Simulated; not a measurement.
# C3Mo2Ho2, PBE: a self-consistent calculation at fixed positions

Program: an electronic-structure code (development build), plane waves with its own PAW datasets. The cell is disordered. It was generated, and needn't be a real material.

## Input

Lengths are in Å, energies in eV and positions fractional. Keys for the starting density, mixing and convergence are left out.

```yaml
crystal:
  lattice:
    - [5.111056, 0.186307, 0.362021]
    - [-0.732727, 5.160508, -0.230447]
    - [-0.069072, -0.922091, 4.284179]
  atoms:
    - { symbol: C, position: [0.032981, 0.343424, 0.507398] }
    - { symbol: C, position: [0.712189, 0.132616, 0.81164] }
    - { symbol: C, position: [0.010699, 0.187917, 0.990191] }
    - { symbol: Mo, position: [0.411707, 0.371908, 0.074005] }
    - { symbol: Mo, position: [0.639599, 0.0477, 0.307785] }
    - { symbol: Ho, position: [0.113351, 0.807753, 0.172758] }
    - { symbol: Ho, position: [0.689222, 0.64689, 0.64727] }
kpoints:
  mp_grid: { grid: [4, 4, 4], shift: [0.5, 0.5, 0.0] }
magnetization:
  spin_polarized: false
scf:
  occupations: { method: fermi_dirac }
  lower_state_search: "off"
hamiltonian:
  pseudopotentials: { kind: paw }
  xc: pbe
basis:
  ecutwfc: 420
```

## Result

- Free energy: -33290.8611 eV per cell, -4755.8373 eV per atom (its zero depends on the PAW datasets)
- Energy extrapolated to zero smearing: -33290.2751 eV per cell
- Valence electrons: 82
- k-points at the start of the run: 32
- Spin: not polarised

Electrons near each atom are the smooth valence density's integral over a sphere (radii in Å: C 1.06, Mo 1.40, Ho 1.40). The spheres may overlap, only waves up to 11 Å⁻¹ are summed, and the values aren't ionic charges.

| Atom | Electrons |
|---|---|
| C 1 | 3.30 |
| C 2 | 3.78 |
| C 3 | 3.59 |
| Mo 4 | 12.74 |
| Mo 5 | 12.81 |
| Ho 6 | 19.17 |
| Ho 7 | 19.24 |

Long-wave Fourier components of the smooth valence density, as the integral over the cell of the density times exp(-iG·r), in electrons:

| h k l | d, Å | Re | Im |
|---|---|---|---|
| 1 0 0 | 5.097 | -4.23 | 9.88 |
| 0 1 0 | 5.028 | 0.21 | 10.8 |
| 0 0 1 | 4.244 | 4.36 | -12.4 |
| 1 -1 0 | 3.771 | 8.73 | -9.36 |
| 0 1 -1 | 3.726 | 3.03 | 9.32 |
| 1 1 0 | 3.414 | 4.17 | 8.76 |
| 1 0 1 | 3.293 | -13.6 | -23.5 |
| 1 0 -1 | 3.230 | 20.6 | -11.4 |
| 1 -1 1 | 3.147 | -6.59 | 8.88 |
| 0 1 1 | 2.910 | 2.51 | -18.9 |
| 1 1 -1 | 2.886 | -8.17 | 26.7 |
| 1 -1 -1 | 2.576 | 5.56 | -19.5 |
| 2 0 0 | 2.548 | -3.46 | -22.7 |
| 0 2 0 | 2.514 | -9.24 | -2.31 |

This state isn't known to be the ground state. Spin polarisation was switched off, and a magnetic state may lie much lower.
